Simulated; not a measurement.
# Sb4Se4I3Cd, a composed functional: a self-consistent calculation at fixed positions

Program: an electronic-structure code (development build), plane waves with its own PAW datasets. The cell is a crystal's, with a point defect. It was generated, and needn't be a real material.

## Input

Lengths are in Å, energies in eV and positions fractional. Keys for the starting density, mixing and convergence are left out.

```yaml
crystal:
  lattice:
    - [8.489806, 0.034179, -0.100665]
    - [0.016217, 4.050842, -0.132829]
    - [-0.120502, -0.335113, 10.39145]
  atoms:
    - { symbol: Sb, position: [0.106759, 0.243321, 0.121823] }
    - { symbol: Sb, position: [0.370733, 0.729377, 0.625654] }
    - { symbol: Sb, position: [0.636973, 0.248342, 0.354331] }
    - { symbol: Sb, position: [0.937816, 0.781822, 0.860617] }
    - { symbol: Se, position: [0.843174, 0.290423, 0.049808] }
    - { symbol: Se, position: [0.669173, 0.742691, 0.582592] }
    - { symbol: Se, position: [0.317069, 0.277896, 0.462319] }
    - { symbol: Se, position: [0.159714, 0.750264, 0.957216] }
    - { symbol: I, position: [0.541749, 0.245963, 0.831791] }
    - { symbol: I, position: [0.96438, 0.800819, 0.336527] }
    - { symbol: Cd, position: [0.00667, 0.211493, 0.69483] }
    - { symbol: I, position: [0.501531, 0.718888, 0.203357] }
kpoints:
  mp_grid: { grid: [2, 5, 2], shift: [0.0, 0.5, 0.5] }
magnetization:
  spin_polarized: false
scf:
  occupations: { method: fermi_dirac }
  lower_state_search: "off"
hamiltonian:
  pseudopotentials: { kind: paw }
  xc:
    exchange: { pbe: { weight: 1.0, kappa: 0.668, mu: 0.1311 } }
    correlation: pbesol
total_charge: 1
basis:
  ecutwfc: 420
```

## Result

- Free energy: -77876.9234 eV per cell, -6489.7436 eV per atom (its zero depends on the PAW datasets)
- Energy extrapolated to zero smearing: -77876.8613 eV per cell
- Valence electrons: 194
- k-points at the start of the run: 10
- Spin: not polarised

Electrons near each atom are the smooth valence density's integral over a sphere (radii in Å: Sb 1.40, Se 1.40, I 1.40, Cd 1.40). The spheres may overlap, only waves up to 11 Å⁻¹ are summed, and the values aren't ionic charges.

| Atom | Electrons |
|---|---|
| Sb 1 | 13.09 |
| Sb 2 | 13.00 |
| Sb 3 | 12.85 |
| Sb 4 | 13.42 |
| Se 5 | 15.03 |
| Se 6 | 14.85 |
| Se 7 | 14.96 |
| Se 8 | 15.44 |
| I 9 | 14.99 |
| I 10 | 14.99 |
| Cd 11 | 18.67 |
| I 12 | 15.10 |

Long-wave Fourier components of the smooth valence density, as its integral over the cell times exp(-iG·r), in electrons:

| h k l | d, Å | Re | Im |
|---|---|---|---|
| 0 0 1 | 10.373 | -0.42 | 6.17 |
| 1 0 0 | 8.488 | 11.1 | 3.42 |
| 1 0 -1 | 6.644 | 25.7 | -6.05 |
| 1 0 1 | 6.496 | 31.4 | 6.21 |
| 0 0 2 | 5.186 | -1.04 | -1.39 |
| 1 0 -2 | 4.472 | 9.23 | -13.2 |
| 1 0 2 | 4.381 | -2.71 | -9.44 |
| 2 0 0 | 4.244 | 33.5 | -6.41 |
| 0 1 0 | 4.044 | 0.94 | -3.33 |
| 2 0 -1 | 3.960 | 13.7 | -15.3 |
| 2 0 1 | 3.897 | 6.15 | -2.33 |
| 0 1 -1 | 3.854 | -0.54 | -7.82 |
| 0 1 1 | 3.688 | -2.54 | 0.68 |
| 1 1 0 | 3.661 | 14.9 | -2.76 |

This state isn't known to be the ground state.
